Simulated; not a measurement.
# Pt2Bi, r2SCAN: a self-consistent calculation at fixed positions

Program: an electronic-structure code (development build), plane waves with its own PAW datasets. The cell is a known structure type with other elements put in, at an estimated volume. It was generated, and needn't be a real material.

## Input

Lengths are in Å, energies in eV and positions fractional. Keys for the starting density, mixing and convergence are left out.

```yaml
crystal:
  lattice:
    - [0.0, 4.418893, 0.0]
    - [4.418893, 0.0, 0.0]
    - [2.209446, 2.209446, -3.337115]
  atoms:
    - { symbol: Pt, position: [0.75, 0.25, 0.5] }
    - { symbol: Pt, position: [0.25, 0.75, 0.5] }
    - { symbol: Bi, position: [0.0, 0.0, 0.0] }
kpoints:
  mp_grid: { grid: [5, 5, 5], shift: [0.0, 0.0, 0.5] }
magnetization:
  spin_polarized: false
scf:
  occupations: { method: fermi_dirac }
  lower_state_search: "off"
hamiltonian:
  pseudopotentials: { kind: paw }
  xc: r2scan
basis:
  ecutwfc: 500
```

## Result

- Free energy: -37484.0729 eV per cell, -12494.6910 eV per atom (its zero depends on the PAW datasets)
- Energy extrapolated to zero smearing: -37484.0409 eV per cell
- Valence electrons: 51
- k-points at the start of the run: 18
- Spin: not polarised

Electrons near each atom are the smooth valence density's integral over a sphere (radii in Å: Pt 1.40, Bi 1.40). The spheres may overlap, only waves up to 11 Å⁻¹ are summed, and the values aren't ionic charges.

| Atom | Electrons |
|---|---|
| Pt 1 | 16.95 |
| Pt 2 | 16.95 |
| Bi 3 | 12.99 |

Long-wave Fourier components of the smooth valence density, as its integral over the cell times exp(-iG·r), in electrons:

| h k l | d, Å | Re | Im |
|---|---|---|---|
| 0 1 1 | 3.684 | 9.46 | 0.00 |
| 1 0 1 | 3.684 | 9.46 | 0.00 |
| 0 1 0 | 3.684 | 9.46 | 0.00 |
| 1 0 0 | 3.684 | 9.46 | 0.00 |
| 0 0 1 | 3.337 | -15.1 | 0.00 |
| 1 1 1 | 3.125 | -14.4 | 0.00 |
| 1 -1 0 | 3.125 | -14.4 | 0.00 |
| 1 1 2 | 2.281 | 21.3 | 0.00 |
| 1 1 0 | 2.281 | 21.3 | 0.00 |
| 1 -1 1 | 2.281 | 21.3 | 0.00 |
| 1 -1 -1 | 2.281 | 21.3 | 0.00 |
| 0 2 1 | 2.209 | 20.4 | 0.00 |
| 2 0 1 | 2.209 | 20.4 | 0.00 |
| 0 1 2 | 1.987 | 4.27 | 0.00 |

This state isn't known to be the ground state.
